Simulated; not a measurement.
# NTbAu2, r2SCAN with spin-orbit coupling: a self-consistent calculation at fixed positions

Program: an electronic-structure code (development build), plane waves with its own PAW datasets. The cell is a known structure type with other elements put in, then strained and with its atoms displaced. It was generated, and needn't be a real material.

## Input

Lengths are in Å, energies in eV and positions fractional. Keys for the starting density, mixing and convergence are left out.

```yaml
crystal:
  lattice:
    - [-0.027362, 3.282035, 3.265908]
    - [3.23904, -0.050573, 3.289118]
    - [3.188231, 3.254437, 0.000236]
  atoms:
    - { symbol: "N", position: [0.001592, 0.989907, 0.01317] }
    - { symbol: Tb, position: [0.498445, 0.494989, 0.515712], spin: 6, spin_axis: [-0.3684, 0.86289, -0.34598] }
    - { symbol: Au, position: [0.238584, 0.253211, 0.275211] }
    - { symbol: Au, position: [0.766266, 0.739667, 0.735048] }
kpoints:
  mp_grid: { grid: [5, 5, 5], shift: [0.0, 0.5, 0.5] }
magnetization:
  noncollinear: true
  spin_orbit: true
scf:
  occupations: { method: cold, width: 0.0105 }
hamiltonian:
  pseudopotentials: { kind: paw_fr }
  xc: r2scan
basis:
  ecutwfc: 500
```

## Result

- Free energy: -36596.9182 eV per cell, -9149.2296 eV per atom (its zero depends on the PAW datasets)
- Energy extrapolated to zero smearing: -36596.9182 eV per cell
- Valence electrons: 62
- k-points at the start of the run: 125
- Spin: spinor wavefunctions
- Total spin moment of the cell: about (-2.2, 5.2, -2.1) μB

Electrons near each atom are the smooth valence density's integral over a sphere (radii in Å: N 1.02, Tb 1.40, Au 1.40). The spheres may overlap, only waves up to 11 Å⁻¹ are summed, and the values aren't ionic charges. The spin moments are the program's own, under a smooth weight round each atom that overlaps its neighbours', so an atom can show some of a neighbour's spin and they needn't add up to the total.

| Atom | Electrons | Spin moment (x, y, z), μB |
|---|---|---|
| N 1 | 4.32 | 0.03, -0.07, 0.03 |
| Tb 2 | 16.85 | -2.14, 5.00, -2.00 |
| Au 3 | 17.94 | -0.01, 0.01, 0.00 |
| Au 4 | 17.94 | -0.01, 0.01, 0.00 |

Long-wave Fourier components of the smooth valence density, as its integral over the cell times exp(-iG·r), in electrons:

| h k l | d, Å | Re | Im |
|---|---|---|---|
| 0 1 0 | 3.819 | -10.7 | -0.20 |
| 1 0 0 | 3.783 | -7.06 | -0.21 |
| 1 1 1 | 3.741 | -7.12 | 0.59 |
| 0 0 1 | 3.740 | -12.8 | 1.10 |
| 1 0 1 | 3.293 | -9.48 | -0.22 |
| 1 1 0 | 3.277 | -9.42 | 0.51 |
| 0 1 1 | 3.227 | -8.97 | -0.65 |
| 1 -1 0 | 2.333 | 29.2 | -1.04 |
| 0 1 -1 | 2.331 | 29.3 | 2.51 |
| 2 1 1 | 2.315 | 29.1 | -1.24 |
| 1 2 1 | 2.307 | 28.8 | -0.20 |
| 1 0 -1 | 2.291 | 28.3 | 1.43 |
| 1 1 2 | 2.277 | 28.0 | -2.61 |
| 1 -1 1 | 1.999 | -5.53 | 0.61 |

This state isn't known to be the ground state. An open f shell has many self-consistent states, and a run often ends in a higher one.
